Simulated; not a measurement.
# Se4Th2, r2SCAN: a self-consistent calculation at fixed positions

Program: an electronic-structure code (development build), plane waves with its own PAW datasets. The cell is a known structure type with other elements put in, at an estimated volume. It was generated, and needn't be a real material.

## Input

Lengths are in Å, energies in eV and positions fractional. Keys for the starting density, mixing and convergence are left out.

```yaml
crystal:
  lattice:
    - [0.0, 4.332665, 4.332665]
    - [4.332665, 0.0, 4.332665]
    - [4.332665, 4.332665, 0.0]
  atoms:
    - { symbol: Se, position: [0.625, 0.625, 0.625] }
    - { symbol: Se, position: [0.125, 0.625, 0.625] }
    - { symbol: Se, position: [0.625, 0.625, 0.125] }
    - { symbol: Se, position: [0.625, 0.125, 0.625] }
    - { symbol: Th, position: [0.0, 0.0, 0.0] }
    - { symbol: Th, position: [0.25, 0.25, 0.25] }
kpoints:
  mp_grid: { grid: [4, 4, 4], shift: [0.0, 0.0, 0.0] }
magnetization:
  spin_polarized: false
scf:
  occupations: { method: methfessel_paxton, width: 0.0397 }
  lower_state_search: "off"
hamiltonian:
  pseudopotentials: { kind: paw }
  xc: r2scan
basis:
  ecutwfc: 500
```

## Result

- Free energy: -48402.2230 eV per cell, -8067.0372 eV per atom (its zero depends on the PAW datasets)
- Energy extrapolated to zero smearing: -48402.2225 eV per cell
- Valence electrons: 88
- k-points at the start of the run: 8
- Spin: not polarised

Electrons near each atom are the smooth valence density's integral over a sphere (radii in Å: Se 1.40, Th 1.40). The spheres may overlap, only waves up to 11 Å⁻¹ are summed, and the values aren't ionic charges.

| Atom | Electrons |
|---|---|
| Se 1 | 14.85 |
| Se 2 | 14.85 |
| Se 3 | 14.85 |
| Se 4 | 14.85 |
| Th 5 | 8.41 |
| Th 6 | 8.41 |

Long-wave Fourier components of the smooth valence density, as the integral over the cell of the density times exp(-iG·r), in electrons:

| h k l | d, Å | Re | Im |
|---|---|---|---|
| 0 0 1 | 5.003 | -11.9 | 11.9 |
| 0 1 0 | 5.003 | -11.9 | 11.9 |
| 1 0 0 | 5.003 | -11.9 | 11.9 |
| 1 1 1 | 5.003 | -11.9 | -11.9 |
| 0 1 -1 | 3.064 | 7.66 | 0.00 |
| 1 0 -1 | 3.064 | 7.66 | 0.00 |
| 1 1 2 | 3.064 | 7.66 | 0.00 |
| 1 2 1 | 3.064 | 7.66 | 0.00 |
| 1 -1 0 | 3.064 | 7.66 | 0.00 |
| 2 1 1 | 3.064 | 7.66 | 0.00 |
| 0 1 2 | 2.613 | 16.7 | 16.7 |
| 0 2 1 | 2.613 | 16.7 | 16.7 |
| 1 0 2 | 2.613 | 16.7 | 16.7 |
| 1 1 -1 | 2.613 | 16.7 | -16.7 |

This state isn't known to be the ground state.
